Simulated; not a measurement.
# CsP3Zn4, PBE: a self-consistent calculation at fixed positions

Program: an electronic-structure code (development build), plane waves with its own PAW datasets. The cell matches entry 4326067 of the Crystallography Open Database, at 1.004 times its volume per atom.

## Input

Lengths are in Å, energies in eV and positions fractional. Keys for the starting density, mixing and convergence are left out.

```yaml
crystal:
  lattice:
    - [4.090816, 0.0, 0.0]
    - [0.0, 4.090816, 0.0]
    - [0.0, 0.0, 10.346551]
  atoms:
    - { symbol: Cs, position: [0.0, 0.0, 0.5] }
    - { symbol: P, position: [0.5, 0.5, 0.27771] }
    - { symbol: P, position: [0.5, 0.5, 0.72229] }
    - { symbol: P, position: [0.0, 0.0, 0.0] }
    - { symbol: Zn, position: [0.0, 0.5, 0.15339] }
    - { symbol: Zn, position: [0.5, 0.0, 0.15339] }
    - { symbol: Zn, position: [0.0, 0.5, 0.84661] }
    - { symbol: Zn, position: [0.5, 0.0, 0.84661] }
kpoints:
  mp_grid: { grid: [5, 5, 2], shift: [0.0, 0.0, 0.5] }
magnetization:
  spin_polarized: false
scf:
  occupations: { method: fermi_dirac }
  lower_state_search: "off"
hamiltonian:
  pseudopotentials: { kind: paw }
  xc: pbe
basis:
  ecutwfc: 420
```

## Result

- Free energy: -21216.4722 eV per cell, -2652.0590 eV per atom (its zero depends on the PAW datasets)
- Energy extrapolated to zero smearing: -21216.4622 eV per cell
- Valence electrons: 72
- k-points at the start of the run: 6
- Spin: not polarised

Electrons near each atom are the smooth valence density's integral over a sphere (radii in Å: Cs 1.40, P 1.39, Zn 1.40). The spheres may overlap, only waves up to 11 Å⁻¹ are summed, and the values aren't ionic charges.

| Atom | Electrons |
|---|---|
| Cs 1 | 6.72 |
| P 2 | 4.53 |
| P 3 | 4.53 |
| P 4 | 4.66 |
| Zn 5 | 11.30 |
| Zn 6 | 11.30 |
| Zn 7 | 11.30 |
| Zn 8 | 11.30 |

Long-wave Fourier components of the smooth valence density, as its integral over the cell times exp(-iG·r), in electrons:

| h k l | d, Å | Re | Im |
|---|---|---|---|
| 0 0 1 | 10.347 | 21.3 | 0.00 |
| 0 0 2 | 5.173 | -11.9 | 0.00 |
| 0 1 0 | 4.091 | 1.66 | 0.00 |
| 1 0 0 | 4.091 | 1.66 | 0.00 |
| 0 1 1 | 3.804 | -0.70 | 0.00 |
| 0 1 -1 | 3.804 | -0.70 | 0.00 |
| 1 0 1 | 3.804 | -0.70 | 0.00 |
| 1 0 -1 | 3.804 | -0.70 | 0.00 |
| 0 0 3 | 3.449 | -34.0 | 0.00 |
| 0 1 2 | 3.209 | 9.38 | 0.00 |
| 0 1 -2 | 3.209 | 9.38 | 0.00 |
| 1 0 2 | 3.209 | 9.38 | 0.00 |
| 1 0 -2 | 3.209 | 9.38 | 0.00 |
| 1 1 0 | 2.893 | -25.2 | 0.00 |

This state isn't known to be the ground state.
